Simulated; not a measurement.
# Ag4Yb4, PBE: a self-consistent calculation at fixed positions

Program: an electronic-structure code (development build), plane waves with its own PAW datasets. The cell matches entry 1509566 of the Crystallography Open Database, at 1.015 times its volume per atom.

## Input

Lengths are in Å, energies in eV and positions fractional. Keys for the starting density, mixing and convergence are left out.

```yaml
crystal:
  lattice:
    - [7.62708, 0.0, 0.0]
    - [0.0, 4.692815, 0.0]
    - [0.0, 0.0, 6.060464]
  atoms:
    - { symbol: Ag, position: [0.041, 0.25, 0.603] }
    - { symbol: Ag, position: [0.459, 0.75, 0.103] }
    - { symbol: Ag, position: [0.541, 0.25, 0.897] }
    - { symbol: Ag, position: [0.959, 0.75, 0.397] }
    - { symbol: Yb, position: [0.167, 0.25, 0.147] }
    - { symbol: Yb, position: [0.333, 0.75, 0.647] }
    - { symbol: Yb, position: [0.667, 0.25, 0.353] }
    - { symbol: Yb, position: [0.833, 0.75, 0.853] }
kpoints:
  mp_grid: { grid: [3, 4, 3], shift: [0.0, 0.0, 0.0] }
magnetization:
  spin_polarized: false
scf:
  occupations: { method: fermi_dirac }
  lower_state_search: "off"
hamiltonian:
  pseudopotentials: { kind: paw }
  xc: pbe
basis:
  ecutwfc: 420
```

## Result

- Free energy: -85544.7149 eV per cell, -10693.0894 eV per atom (its zero depends on the PAW datasets)
- Energy extrapolated to zero smearing: -85544.5084 eV per cell
- Valence electrons: 172
- k-points at the start of the run: 12
- Spin: not polarised

Electrons near each atom are the smooth valence density's integral over a sphere (radii in Å: Ag 1.40, Yb 1.40). The spheres may overlap, only waves up to 11 Å⁻¹ are summed, and the values aren't ionic charges.

| Atom | Electrons |
|---|---|
| Ag 1 | 18.14 |
| Ag 2 | 18.14 |
| Ag 3 | 18.14 |
| Ag 4 | 18.14 |
| Yb 5 | 21.96 |
| Yb 6 | 21.96 |
| Yb 7 | 21.96 |
| Yb 8 | 21.96 |

Long-wave Fourier components of the smooth valence density, as its integral over the cell times exp(-iG·r), in electrons:

| h k l | d, Å | Re | Im |
|---|---|---|---|
| 1 0 1 | 4.745 | -25.3 | 0.00 |
| 1 0 -1 | 4.745 | -25.3 | 0.00 |
| 2 0 0 | 3.813 | 13.5 | 0.00 |
| 0 1 1 | 3.711 | -23.6 | 0.00 |
| 0 1 -1 | 3.711 | 23.6 | 0.00 |
| 1 1 1 | 3.337 | -25.4 | 0.00 |
| 1 1 -1 | 3.337 | -25.4 | 0.00 |
| 1 -1 1 | 3.337 | 25.4 | 0.00 |
| 1 -1 -1 | 3.337 | 25.4 | 0.00 |
| 2 0 1 | 3.228 | -31.4 | 0.00 |
| 2 0 -1 | 3.228 | 31.4 | 0.00 |
| 0 0 2 | 3.030 | -4.29 | 0.00 |
| 2 1 0 | 2.959 | -80.9 | 0.00 |
| 2 -1 0 | 2.959 | 80.9 | 0.00 |

This state isn't known to be the ground state.
